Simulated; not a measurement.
# RhMn3NSe, HSE06: a self-consistent calculation at fixed positions

Program: an electronic-structure code (development build), plane waves with its own PAW datasets. The cell is a crystal's, with a point defect. It was generated, and needn't be a real material.

## Input

Lengths are in Å, energies in eV and positions fractional. Keys for the starting density, mixing and convergence are left out.

```yaml
crystal:
  lattice:
    - [4.403866, -0.0813, -0.191277]
    - [-0.0813, 4.641219, 0.029121]
    - [-0.191277, 0.029121, 4.485567]
  atoms:
    - { symbol: Rh, position: [0.005509, 0.995541, 0.073258], spin: 1.0 }
    - { symbol: Mn, position: [0.000822, 0.525277, 0.519194], spin: 4.5 }
    - { symbol: Mn, position: [0.523516, 0.033842, 0.515677], spin: 4.5 }
    - { symbol: Mn, position: [0.484201, 0.530587, 0.014311], spin: 4.5 }
    - { symbol: "N", position: [0.489854, 0.511643, 0.484381] }
    - { symbol: Se, position: [0.971093, 0.951263, 0.533247] }
kpoints:
  mp_grid: { grid: [3, 2, 2], shift: [0, 0, 0] }
magnetization:
  spin_polarized: true
scf:
  occupations: { method: fermi_dirac }
hamiltonian:
  pseudopotentials: { kind: paw }
  xc: hse06
total_charge: -1
basis:
  ecutwfc: 420
```

## Result

The hybrid ran on the mesh above. Its free energy and density were then corrected to a 4×4×4 mesh, by adding the change that a PBE run showed between the two meshes.

- Free energy: -23936.6846 eV per cell, -3989.4474 eV per atom (its zero depends on the PAW datasets)
- Valence electrons: 84
- k-points at the start of the run: 8
- Spin: collinear
- Total spin moment of the cell: about 4.6 μB

Electrons near each atom are the smooth valence density's integral over a sphere (radii in Å: Rh 1.40, Mn 1.40, N 1.02, Se 1.40). The spheres may overlap, only waves up to 11 Å⁻¹ are summed, and the values aren't ionic charges. The spin moments are the program's own, from other spheres that don't overlap.

| Atom | Electrons | Spin moment, μB |
|---|---|---|
| Rh 1 | 16.78 | 0.12 |
| Mn 2 | 14.90 | -3.33 |
| Mn 3 | 14.84 | 3.41 |
| Mn 4 | 14.00 | 4.01 |
| N 5 | 4.82 | -0.06 |
| Se 6 | 16.84 | 0.01 |

Long-wave Fourier components of the smooth valence density, as its integral over the cell times exp(-iG·r), in electrons:

| h k l | d, Å | Re | Im |
|---|---|---|---|
| 0 1 0 | 4.639 | 10.0 | 6.50 |
| 0 0 1 | 4.473 | -17.2 | -2.27 |
| 1 0 0 | 4.390 | 10.2 | 2.19 |
| 1 0 -1 | 3.276 | -6.96 | -3.55 |
| 1 -1 0 | 3.246 | 15.1 | -0.93 |
| 0 1 1 | 3.237 | -7.53 | -2.57 |
| 0 1 -1 | 3.203 | -6.84 | 1.06 |
| 1 1 0 | 3.134 | 14.6 | 9.79 |
| 1 0 1 | 3.007 | -8.57 | -5.67 |
| 1 -1 -1 | 2.720 | 23.7 | 10.7 |
| 1 1 -1 | 2.634 | 26.1 | -4.82 |
| 1 -1 1 | 2.543 | 23.5 | -0.29 |
| 1 1 1 | 2.504 | 22.0 | -15.4 |
| 0 2 0 | 2.319 | 42.4 | -4.35 |

This state isn't known to be the ground state.
